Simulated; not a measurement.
# Co2O6La2, PBE +U: a self-consistent calculation at fixed positions

Program: an electronic-structure code (development build), plane waves with its own PAW datasets. The cell is a known structure type with other elements put in, at an estimated volume. It was generated, and needn't be a real material.

## Input

Lengths are in Å, energies in eV and positions fractional. Keys for the starting density, mixing and convergence are left out.

```yaml
crystal:
  lattice:
    - [3.87146848, 0.0, 0.0]
    - [0.0, 3.87146848, 0.0]
    - [0.0, 0.0, 7.74293696]
  symmetry: { detect: false, time_reversal: true }
  atoms:
    - { symbol: Co, position: [0.0, 0.0, 0.0], spin: 4.0 }
    - { symbol: Co, position: [0.0, 0.0, 0.5], spin: 4.0 }
    - { symbol: O, position: [0.5, 0.0, 0.0] }
    - { symbol: O, position: [0.5, 0.0, 0.5] }
    - { symbol: O, position: [0.0, 0.5, 0.0] }
    - { symbol: O, position: [0.0, 0.5, 0.5] }
    - { symbol: O, position: [0.0, 0.0, 0.25] }
    - { symbol: O, position: [0.0, 0.0, 0.75] }
    - { symbol: La, position: [0.5, 0.5, 0.25] }
    - { symbol: La, position: [0.5, 0.5, 0.75] }
kpoints:
  mp_grid: { grid: [5, 5, 3], shift: [0.5, 0.5, 0.5] }
magnetization:
  spin_polarized: true
scf:
  occupations: { method: fermi_dirac }
hamiltonian:
  pseudopotentials: { kind: paw }
  xc: pbe
  hubbard:
    projectors: all-electron-ortho-atomic
    sites: [{ species: Co, l: d, u_eff: 5.94 }]
basis:
  ecutwfc: 420
```

## Result

- Free energy: -26158.8355 eV per cell, -2615.8835 eV per atom (its zero depends on the PAW datasets)
- Energy extrapolated to zero smearing: -26158.8211 eV per cell
- Valence electrons: 92
- k-points at the start of the run: 38
- Spin: collinear
- Total spin moment of the cell: about 4.0 μB

Electrons near each atom are the smooth valence density's integral over a sphere (radii in Å: Co 1.39, O 0.95, La 1.40). The spheres may overlap, only waves up to 11 Å⁻¹ are summed, and the values aren't ionic charges. The spin moments are the program's own, from other spheres that don't overlap.

| Atom | Electrons | Spin moment, μB |
|---|---|---|
| Co 1 | 17.55 | 2.11 |
| Co 2 | 17.55 | 2.11 |
| O 3 | 5.70 | -0.10 |
| O 4 | 5.70 | -0.10 |
| O 5 | 5.70 | -0.10 |
| O 6 | 5.70 | -0.10 |
| O 7 | 5.70 | -0.10 |
| O 8 | 5.70 | -0.10 |
| La 9 | 8.04 | 0.01 |
| La 10 | 8.04 | 0.01 |

Long-wave Fourier components of the smooth valence density, as its integral over the cell times exp(-iG·r), in electrons:

| h k l | d, Å | Re | Im |
|---|---|---|---|
| 0 0 2 | 3.872 | 26.4 | 0.00 |
| 0 1 0 | 3.872 | 26.4 | 0.00 |
| 1 0 0 | 3.872 | 26.3 | 0.00 |
| 1 0 1 | 3.463 | 0.03 | 0.00 |
| 1 0 -1 | 3.463 | -0.03 | 0.00 |
| 0 1 2 | 2.737 | 22.0 | 0.00 |
| 0 1 -2 | 2.737 | 21.9 | 0.00 |
| 1 0 2 | 2.737 | 21.9 | 0.00 |
| 1 0 -2 | 2.737 | 21.9 | 0.00 |
| 1 1 0 | 2.737 | 21.9 | 0.00 |
| 1 -1 0 | 2.737 | 21.9 | 0.00 |
| 1 1 1 | 2.581 | 0.07 | 0.00 |
| 1 1 -1 | 2.581 | 0.04 | 0.00 |
| 1 -1 1 | 2.581 | -0.04 | 0.00 |

This state isn't known to be the ground state.
